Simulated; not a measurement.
# Cu2Cr4Se8, a composed functional: a self-consistent calculation at fixed positions

Program: an electronic-structure code (development build), plane waves with its own PAW datasets. The cell matches entry 2001431 of the Crystallography Open Database, at 1.034 times its volume per atom.

## Input

Lengths are in Å, energies in eV and positions fractional. Keys for the starting density, mixing and convergence are left out.

```yaml
crystal:
  lattice:
    - [0.0, 5.22587083, 5.22587083]
    - [5.22587083, 0.0, 5.22587083]
    - [5.22587083, 5.22587083, 0.0]
  atoms:
    - { symbol: Cu, position: [0.125, 0.125, 0.125] }
    - { symbol: Cu, position: [0.875, 0.875, 0.875] }
    - { symbol: Cr, position: [0.5, 0.5, 0.5] }
    - { symbol: Cr, position: [0.0, 0.5, 0.5] }
    - { symbol: Cr, position: [0.5, 0.5, 0.0] }
    - { symbol: Cr, position: [0.5, 0.0, 0.5] }
    - { symbol: Se, position: [0.25739, 0.25739, 0.25739] }
    - { symbol: Se, position: [0.27217, 0.74261, 0.74261] }
    - { symbol: Se, position: [0.25739, 0.25739, 0.72783] }
    - { symbol: Se, position: [0.74261, 0.27217, 0.74261] }
    - { symbol: Se, position: [0.72783, 0.25739, 0.25739] }
    - { symbol: Se, position: [0.74261, 0.74261, 0.74261] }
    - { symbol: Se, position: [0.25739, 0.72783, 0.25739] }
    - { symbol: Se, position: [0.74261, 0.74261, 0.27217] }
kpoints:
  mp_grid: { grid: [3, 3, 3], shift: [0.0, 0.0, 0.0] }
magnetization:
  spin_polarized: false
scf:
  occupations: { method: fermi_dirac, width: 0.011 }
  lower_state_search: "off"
hamiltonian:
  pseudopotentials: { kind: paw }
  xc: { exchange: { rpw86: 0.36, pbe: 0.64 }, correlation: pbesol }
basis:
  ecutwfc: 420
```

## Result

- Free energy: -70744.9379 eV per cell, -5053.2098 eV per atom (its zero depends on the PAW datasets)
- Energy extrapolated to zero smearing: -70744.9245 eV per cell
- Valence electrons: 222
- k-points at the start of the run: 4
- Spin: not polarised

Electrons near each atom are the smooth valence density's integral over a sphere (radii in Å: Cu 1.40, Cr 1.40, Se 1.40). The spheres may overlap, only waves up to 11 Å⁻¹ are summed, and the values aren't ionic charges.

| Atom | Electrons |
|---|---|
| Cu 1 | 18.64 |
| Cu 2 | 18.64 |
| Cr 3 | 13.30 |
| Cr 4 | 13.30 |
| Cr 5 | 13.30 |
| Cr 6 | 13.30 |
| Se 7 | 15.11 |
| Se 8 | 15.11 |
| Se 9 | 15.11 |
| Se 10 | 15.11 |
| Se 11 | 15.11 |
| Se 12 | 15.11 |
| Se 13 | 15.11 |
| Se 14 | 15.11 |

Long-wave Fourier components of the smooth valence density, as its integral over the cell times exp(-iG·r), in electrons:

| h k l | d, Å | Re | Im |
|---|---|---|---|
| 0 0 1 | 6.034 | -7.94 | 0.00 |
| 0 1 0 | 6.034 | -7.94 | 0.00 |
| 1 0 0 | 6.034 | -7.94 | 0.00 |
| 1 1 1 | 6.034 | 7.94 | 0.00 |
| 0 1 -1 | 3.695 | 32.2 | 0.00 |
| 1 0 -1 | 3.695 | 32.2 | 0.00 |
| 1 1 2 | 3.695 | -32.2 | 0.00 |
| 1 2 1 | 3.695 | -32.2 | 0.00 |
| 1 -1 0 | 3.695 | 32.2 | 0.00 |
| 2 1 1 | 3.695 | -32.2 | 0.00 |
| 0 1 2 | 3.151 | -38.2 | 0.00 |
| 0 2 1 | 3.151 | -38.2 | 0.00 |
| 1 0 2 | 3.151 | -38.2 | 0.00 |
| 1 1 -1 | 3.151 | 38.2 | 0.00 |

This state isn't known to be the ground state.
